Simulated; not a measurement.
# Cl2CrK, a composed functional: a self-consistent calculation at fixed positions

Program: an electronic-structure code (development build), plane waves with its own PAW datasets. The cell is a known structure type with other elements put in, at an estimated volume. It was generated, and needn't be a real material.

## Input

Lengths are in Å, energies in eV and positions fractional. Keys for the starting density, mixing and convergence are left out.

```yaml
crystal:
  lattice:
    - [0.0, 3.770414, 0.0]
    - [3.265586, -1.885207, 0.0]
    - [-1.086965, 1.885207, -7.33233]
  atoms:
    - { symbol: Cl, position: [0.77273, 0.72715, 0.18169] }
    - { symbol: Cl, position: [0.22727, 0.27285, 0.81831] }
    - { symbol: Cr, position: [0.5, 0.0, 0.0], spin: 3.0 }
    - { symbol: K, position: [0.0, 0.5, 0.5] }
kpoints:
  mp_grid: { grid: [3, 3, 2], shift: [0, 0, 0] }
magnetization:
  spin_polarized: true
scf:
  occupations: { method: gaussian, width: 0.0103 }
hamiltonian:
  pseudopotentials: { kind: paw }
  xc: { preset: r2scan0, exx: 0.32 }
basis:
  ecutwfc: 500
```

## Result

The hybrid ran on the mesh above. Its free energy and density were then corrected to a 6×6×3 mesh, by adding the change that an r2SCAN run showed between the two meshes.

- Free energy: -7095.3417 eV per cell, -1773.8354 eV per atom (its zero depends on the PAW datasets)
- Valence electrons: 37
- k-points at the start of the run: 10
- Spin: collinear
- Total spin moment of the cell: about 5.1 μB

Electrons near each atom are the smooth valence density's integral over a sphere (radii in Å: Cl 1.28, Cr 1.40, K 1.40). The spheres may overlap, only waves up to 11 Å⁻¹ are summed, and the values aren't ionic charges. The spin moments are the program's own, from other spheres that don't overlap.

| Atom | Electrons | Spin moment, μB |
|---|---|---|
| Cl 1 | 6.34 | 0.06 |
| Cl 2 | 6.34 | 0.06 |
| Cr 3 | 13.20 | 4.17 |
| K 4 | 7.83 | 0.02 |

Long-wave Fourier components of the smooth valence density, as its integral over the cell times exp(-iG·r), in electrons:

| h k l | d, Å | Re | Im |
|---|---|---|---|
| 0 0 1 | 7.332 | 10.4 | 0.00 |
| 0 0 2 | 3.666 | 10.4 | 0.00 |
| 0 1 0 | 3.230 | 3.51 | 0.00 |
| 1 0 0 | 3.230 | -3.52 | 0.00 |
| 1 -1 1 | 3.230 | -3.52 | 0.00 |
| 1 0 1 | 3.130 | -7.87 | 0.00 |
| 1 -1 0 | 3.130 | -7.87 | 0.00 |
| 0 1 -1 | 3.130 | 7.87 | 0.00 |
| 0 1 1 | 2.808 | 19.4 | 0.00 |
| 1 0 -1 | 2.808 | -19.4 | 0.00 |
| 1 -1 2 | 2.808 | -19.4 | 0.00 |
| 1 0 2 | 2.622 | -0.73 | 0.00 |
| 1 -1 -1 | 2.622 | -0.73 | 0.00 |
| 0 1 -2 | 2.622 | 0.74 | 0.00 |

This state isn't known to be the ground state.
